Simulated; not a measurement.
# Fe2Si4Er4, PBE: a self-consistent calculation at fixed positions

Program: an electronic-structure code (development build), plane waves with its own PAW datasets. The cell is strained, with displaced atoms. It was generated, and needn't be a real material.

## Input

Lengths are in Å, energies in eV and positions fractional. Keys for the starting density, mixing and convergence are left out.

```yaml
crystal:
  lattice:
    - [-0.048774, 4.055861, -0.017089]
    - [5.258978, -2.089504, -0.087557]
    - [-0.348462, 2.06961, -8.377514]
  atoms:
    - { symbol: Fe, position: [0.276908, 0.907766, 0.375279] }
    - { symbol: Fe, position: [0.682637, 0.076952, 0.637377] }
    - { symbol: Si, position: [0.381487, 0.275008, 0.56587] }
    - { symbol: Si, position: [0.651311, 0.732706, 0.444104] }
    - { symbol: Si, position: [0.502933, 0.879855, 0.88159] }
    - { symbol: Si, position: [0.515123, 0.132283, 0.128423] }
    - { symbol: Er, position: [0.992014, 0.66516, 0.673692] }
    - { symbol: Er, position: [0.01671, 0.339603, 0.326173] }
    - { symbol: Er, position: [0.185386, 0.268348, 0.881898] }
    - { symbol: Er, position: [0.810948, 0.735876, 0.107532] }
kpoints:
  mp_grid: { grid: [5, 4, 2], shift: [0.5, 0.0, 0.0] }
magnetization:
  spin_polarized: false
scf:
  occupations: { method: fermi_dirac }
  lower_state_search: "off"
hamiltonian:
  pseudopotentials: { kind: paw }
  xc: pbe
basis:
  ecutwfc: 420
```

## Result

- Free energy: -59853.6503 eV per cell, -5985.3650 eV per atom (its zero depends on the PAW datasets)
- Energy extrapolated to zero smearing: -59852.5480 eV per cell
- Valence electrons: 136
- k-points at the start of the run: 22
- Spin: not polarised

Electrons near each atom are the smooth valence density's integral over a sphere (radii in Å: Fe 1.40, Si 1.40, Er 1.40). The spheres may overlap, only waves up to 11 Å⁻¹ are summed, and the values aren't ionic charges.

| Atom | Electrons |
|---|---|
| Fe 1 | 16.02 |
| Fe 2 | 16.09 |
| Si 3 | 3.77 |
| Si 4 | 3.74 |
| Si 5 | 3.63 |
| Si 6 | 3.57 |
| Er 7 | 20.19 |
| Er 8 | 20.15 |
| Er 9 | 20.15 |
| Er 10 | 20.12 |

Long-wave Fourier components of the smooth valence density, as its integral over the cell times exp(-iG·r), in electrons:

| h k l | d, Å | Re | Im |
|---|---|---|---|
| 0 0 1 | 8.373 | -9.96 | 1.91 |
| 0 1 0 | 5.233 | 4.37 | 1.40 |
| 0 1 -1 | 4.479 | -12.7 | -1.70 |
| 0 1 1 | 4.398 | -1.58 | 0.49 |
| 0 0 2 | 4.187 | -13.6 | 0.28 |
| 1 -1 1 | 3.729 | 39.2 | 0.74 |
| 1 -1 0 | 3.704 | -4.50 | -0.79 |
| 1 0 1 | 3.662 | -0.18 | 0.42 |
| 1 0 0 | 3.660 | 31.9 | -1.24 |
| 0 1 -2 | 3.302 | -28.7 | 4.14 |
| 0 1 2 | 3.237 | 42.1 | 2.00 |
| 1 -1 2 | 3.171 | -8.25 | -0.66 |
| 1 -1 -1 | 3.124 | 32.6 | 2.91 |
| 1 0 2 | 3.115 | 34.3 | 4.18 |

This state isn't known to be the ground state.
